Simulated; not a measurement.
# F2BiCuO8, PBE: a self-consistent calculation at fixed positions

Program: an electronic-structure code (development build), plane waves with its own PAW datasets. The cell is a known structure type with other elements put in, at an estimated volume, with no exact symmetry. It was generated, and needn't be a real material.

## Input

Lengths are in Å, energies in eV and positions fractional. Keys for the starting density, mixing and convergence are left out.

```yaml
crystal:
  lattice:
    - [5.967683, 0.0, 0.0]
    - [-2.071515, 5.606036, 0.0]
    - [-0.159636, -2.061326, 4.462724]
  atoms:
    - { symbol: F, position: [0.0449, 0.6198, 0.3987] }
    - { symbol: F, position: [0.3816, 0.5812, 0.8943] }
    - { symbol: Bi, position: [0.7119, 0.0995, 0.6489] }
    - { symbol: Cu, position: [0.2125, 0.1007, 0.1463] }
    - { symbol: O, position: [0.167, 0.794, 0.186] }
    - { symbol: O, position: [0.943, 0.847, 0.621] }
    - { symbol: O, position: [0.796, 0.367, 0.119] }
    - { symbol: O, position: [0.204, 0.392, 0.102] }
    - { symbol: O, position: [0.497, 0.365, 0.647] }
    - { symbol: O, position: [0.66, 0.815, 0.096] }
    - { symbol: O, position: [0.047, 0.411, 0.617] }
    - { symbol: O, position: [0.371, 0.792, 0.685] }
kpoints:
  mp_grid: { grid: [4, 4, 4], shift: [0.0, 0.5, 0.5] }
magnetization:
  spin_polarized: false
scf:
  occupations: { method: gaussian, width: 0.0275 }
  lower_state_search: "off"
hamiltonian:
  pseudopotentials: { kind: paw }
  xc: pbe
basis:
  ecutwfc: 420
```

## Result

- Free energy: -25137.7633 eV per cell, -2094.8136 eV per atom (its zero depends on the PAW datasets)
- Energy extrapolated to zero smearing: -25137.7599 eV per cell
- Valence electrons: 96
- k-points at the start of the run: 32
- Spin: not polarised

Electrons near each atom are the smooth valence density's integral over a sphere (radii in Å: F 0.96, Bi 1.40, Cu 1.40, O 0.95). The spheres may overlap, only waves up to 11 Å⁻¹ are summed, and the values aren't ionic charges.

| Atom | Electrons |
|---|---|
| F 1 | 6.45 |
| F 2 | 6.42 |
| Bi 3 | 12.61 |
| Cu 4 | 18.58 |
| O 5 | 5.35 |
| O 6 | 5.32 |
| O 7 | 5.35 |
| O 8 | 5.33 |
| O 9 | 5.30 |
| O 10 | 5.26 |
| O 11 | 5.30 |
| O 12 | 5.30 |

Long-wave Fourier components of the smooth valence density, as its integral over the cell times exp(-iG·r), in electrons:

| h k l | d, Å | Re | Im |
|---|---|---|---|
| 1 0 0 | 5.496 | 6.65 | -15.1 |
| 0 1 0 | 5.089 | 4.96 | -3.88 |
| 1 -1 0 | 4.771 | -2.81 | 2.13 |
| 0 0 1 | 4.463 | 5.00 | -2.70 |
| 0 1 -1 | 4.390 | 3.42 | 0.91 |
| 1 0 -1 | 3.840 | 10.6 | -0.04 |
| 1 -1 1 | 3.708 | -2.01 | -7.31 |
| 1 1 -1 | 3.206 | 14.4 | -32.4 |
| 1 0 1 | 3.181 | -19.9 | -25.1 |
| 1 1 0 | 3.170 | 0.36 | 1.46 |
| 2 -1 0 | 2.943 | -12.6 | -21.3 |
| 1 -1 -1 | 2.942 | 28.4 | 8.23 |
| 1 -2 1 | 2.842 | 15.1 | -24.3 |
| 0 1 1 | 2.820 | -0.45 | -8.22 |

This state isn't known to be the ground state.
